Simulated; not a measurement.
# Y, PBE: a self-consistent calculation at fixed positions

Program: an electronic-structure code (development build), plane waves with its own PAW datasets. The cell matches entry 1534898 of the Crystallography Open Database, at 1.021 times its volume per atom.

## Input

Lengths are in Å, energies in eV and positions fractional. Keys for the starting density, mixing and convergence are left out.

```yaml
crystal:
  lattice:
    - [0.0, 2.502101, 2.502101]
    - [2.502101, 0.0, 2.502101]
    - [2.502101, 2.502101, 0.0]
  atoms:
    - { symbol: "Y", position: [0.0, 0.0, 0.0] }
kpoints:
  mp_grid: { grid: [6, 6, 6], shift: [0.0, 0.0, 0.0] }
magnetization:
  spin_polarized: false
scf:
  occupations: { method: methfessel_paxton, width: 0.0691 }
  lower_state_search: "off"
hamiltonian:
  pseudopotentials: { kind: paw }
  xc: pbe
basis:
  ecutwfc: 420
```

## Result

- Free energy: -3848.6428 eV per cell, -3848.6428 eV per atom (its zero depends on the PAW datasets)
- Energy extrapolated to zero smearing: -3848.6430 eV per cell
- Valence electrons: 11
- k-points at the start of the run: 16
- Spin: not polarised

Electrons near each atom are the smooth valence density's integral over a sphere (radii in Å: Y 1.40). The spheres may overlap, only waves up to 11 Å⁻¹ are summed, and the values aren't ionic charges.

| Atom | Electrons |
|---|---|
| Y 1 | 8.90 |

Long-wave Fourier components of the smooth valence density, as its integral over the cell times exp(-iG·r), in electrons:

| h k l | d, Å | Re | Im |
|---|---|---|---|
| 0 0 1 | 2.889 | 4.97 | 0.00 |
| 0 1 0 | 2.889 | 4.97 | 0.00 |
| 1 0 0 | 2.889 | 4.97 | 0.00 |
| 1 1 1 | 2.889 | 4.97 | 0.00 |
| 0 1 1 | 2.502 | 4.16 | 0.00 |
| 1 0 1 | 2.502 | 4.16 | 0.00 |
| 1 1 0 | 2.502 | 4.16 | 0.00 |
| 0 1 -1 | 1.769 | 2.19 | 0.00 |
| 1 0 -1 | 1.769 | 2.19 | 0.00 |
| 1 1 2 | 1.769 | 2.19 | 0.00 |
| 1 -1 0 | 1.769 | 2.19 | 0.00 |
| 1 2 1 | 1.769 | 2.19 | 0.00 |
| 2 1 1 | 1.769 | 2.19 | 0.00 |
| 0 1 2 | 1.509 | 1.26 | 0.00 |

This state isn't known to be the ground state.
